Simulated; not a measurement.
# As2SrCo2, r2SCAN: a self-consistent calculation at fixed positions

Program: an electronic-structure code (development build), plane waves with its own PAW datasets. The cell is a known structure type with other elements put in, at an estimated volume. It was generated, and needn't be a real material.

## Input

Lengths are in Å, energies in eV and positions fractional. Keys for the starting density, mixing and convergence are left out.

```yaml
crystal:
  lattice:
    - [0.0, 3.881053, 0.0]
    - [3.881053, 0.0, 0.0]
    - [1.940527, 1.940527, -5.938196]
  atoms:
    - { symbol: As, position: [0.3525, 0.3525, 0.295] }
    - { symbol: As, position: [0.6475, 0.6475, 0.705] }
    - { symbol: Sr, position: [0.0, 0.0, 0.0] }
    - { symbol: Co, position: [0.75, 0.25, 0.5] }
    - { symbol: Co, position: [0.25, 0.75, 0.5] }
kpoints:
  mp_grid: { grid: [5, 5, 3], shift: [0.0, 0.0, 0.5] }
magnetization:
  spin_polarized: false
scf:
  occupations: { method: fermi_dirac, width: 0.0662 }
  lower_state_search: "off"
hamiltonian:
  pseudopotentials: { kind: paw }
  xc: r2scan
basis:
  ecutwfc: 500
```

## Result

- Free energy: -23550.3040 eV per cell, -4710.0608 eV per atom (its zero depends on the PAW datasets)
- Energy extrapolated to zero smearing: -23550.2691 eV per cell
- Valence electrons: 74
- k-points at the start of the run: 24
- Spin: not polarised

Electrons near each atom are the smooth valence density's integral over a sphere (radii in Å: As 1.40, Sr 1.40, Co 1.39). The spheres may overlap, only waves up to 11 Å⁻¹ are summed, and the values aren't ionic charges.

| Atom | Electrons |
|---|---|
| As 1 | 14.49 |
| As 2 | 14.49 |
| Sr 3 | 8.02 |
| Co 4 | 17.11 |
| Co 5 | 17.11 |

Long-wave Fourier components of the smooth valence density, as its integral over the cell times exp(-iG·r), in electrons:

| h k l | d, Å | Re | Im |
|---|---|---|---|
| 0 0 1 | 5.938 | -30.9 | 0.00 |
| 0 1 1 | 3.689 | -7.96 | 0.00 |
| 1 0 1 | 3.689 | -7.96 | 0.00 |
| 0 1 0 | 3.689 | -7.96 | 0.00 |
| 1 0 0 | 3.689 | -7.96 | 0.00 |
| 0 0 2 | 2.969 | 12.6 | 0.00 |
| 0 1 -1 | 2.771 | 21.9 | 0.00 |
| 1 0 -1 | 2.771 | 21.9 | 0.00 |
| 0 1 2 | 2.771 | 21.9 | 0.00 |
| 1 0 2 | 2.771 | 21.9 | 0.00 |
| 1 1 1 | 2.744 | -1.00 | 0.00 |
| 1 -1 0 | 2.744 | -1.01 | 0.00 |
| 1 1 0 | 2.491 | 21.4 | 0.00 |
| 1 1 2 | 2.491 | 21.4 | 0.00 |

This state isn't known to be the ground state.
